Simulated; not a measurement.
# C4Ca4O12, a composed functional: a self-consistent calculation at fixed positions

Program: an electronic-structure code (development build), plane waves with its own PAW datasets. The cell is a slab in vacuum. It was generated, and needn't be a real material.

## Input

Lengths are in Å, energies in eV and positions fractional. Keys for the starting density, mixing and convergence are left out.

```yaml
crystal:
  lattice:
    - [5.047775, 0.0, 0.0]
    - [-2.473378, -5.917353, 0.0]
    - [0.0, 0.0, 18.267404]
  atoms:
    - { symbol: C, position: [0.909594, 0.912341, 0.205181] }
    - { symbol: C, position: [0.489051, 0.077987, 0.441626] }
    - { symbol: C, position: [0.595554, 0.313725, 0.086756] }
    - { symbol: C, position: [0.187007, 0.496028, 0.322055] }
    - { symbol: Ca, position: [0.950648, 0.024854, 0.031105] }
    - { symbol: Ca, position: [0.540545, 0.197701, 0.266672] }
    - { symbol: Ca, position: [0.246995, 0.609947, 0.143892] }
    - { symbol: Ca, position: [0.835615, 0.784426, 0.380093] }
    - { symbol: O, position: [0.152146, 0.905744, 0.205557] }
    - { symbol: O, position: [0.740582, 0.086165, 0.439532] }
    - { symbol: O, position: [0.191129, 0.771655, 0.030244] }
    - { symbol: O, position: [0.798063, 0.951489, 0.266077] }
    - { symbol: O, position: [0.73875, 0.860003, 0.146503] }
    - { symbol: O, position: [0.341502, 0.043063, 0.379394] }
    - { symbol: O, position: [0.334885, 0.313437, 0.087042] }
    - { symbol: O, position: [0.932926, 0.489199, 0.321943] }
    - { symbol: O, position: [0.697037, 0.262868, 0.027346] }
    - { symbol: O, position: [0.291562, 0.45095, 0.260326] }
    - { symbol: O, position: [0.749114, 0.363677, 0.148806] }
    - { symbol: O, position: [0.338419, 0.538268, 0.382937] }
kpoints:
  mp_grid: { grid: [4, 3, 1], shift: [0.5, 0.0, 0.0] }
magnetization:
  spin_polarized: false
scf:
  occupations: { method: methfessel_paxton, width: 0.0469 }
  lower_state_search: "off"
hamiltonian:
  pseudopotentials: { kind: paw }
  xc: { exchange: slater, correlation: lda }
basis:
  ecutwfc: 420
```

## Result

- Free energy: -14731.6496 eV per cell, -736.5825 eV per atom (its zero depends on the PAW datasets)
- Energy extrapolated to zero smearing: -14731.6478 eV per cell
- Valence electrons: 128
- k-points at the start of the run: 6
- Spin: not polarised

Electrons near each atom are the smooth valence density's integral over a sphere (radii in Å: C 1.06, Ca 1.40, O 0.95). The spheres may overlap, only waves up to 11 Å⁻¹ are summed, and the values aren't ionic charges.

| Atom | Electrons |
|---|---|
| C 1 | 5.85 |
| C 2 | 4.94 |
| C 3 | 5.60 |
| C 4 | 5.78 |
| Ca 5 | 8.43 |
| Ca 6 | 8.49 |
| Ca 7 | 8.52 |
| Ca 8 | 8.42 |
| O 9 | 6.00 |
| O 10 | 5.87 |
| O 11 | 5.36 |
| O 12 | 5.90 |
| O 13 | 5.86 |
| O 14 | 5.82 |
| O 15 | 5.90 |
| O 16 | 5.97 |
| O 17 | 5.86 |
| O 18 | 5.88 |
| O 19 | 5.85 |
| O 20 | 5.85 |

Long-wave Fourier components of the smooth valence density, as its integral over the cell times exp(-iG·r), in electrons:

| h k l | d, Å | Re | Im |
|---|---|---|---|
| 0 0 1 | 18.267 | 14.4 | -84.8 |
| 0 0 2 | 9.134 | -7.60 | -2.82 |
| 0 0 3 | 6.089 | 13.7 | -23.4 |
| 0 1 0 | 5.917 | 8.85 | -4.25 |
| 0 1 1 | 5.629 | -1.70 | -4.50 |
| 0 1 -1 | 5.629 | -1.51 | -3.37 |
| 0 1 2 | 4.966 | 6.75 | -2.39 |
| 0 1 -2 | 4.966 | 11.8 | -7.59 |
| 1 0 0 | 4.657 | 1.13 | 3.22 |
| 1 -1 0 | 4.629 | -3.18 | -0.37 |
| 0 0 4 | 4.567 | -5.78 | -6.24 |
| 1 0 1 | 4.513 | 6.78 | -2.00 |
| 1 0 -1 | 4.513 | 6.28 | -2.18 |
| 1 -1 1 | 4.487 | 1.48 | -4.28 |

This state isn't known to be the ground state.
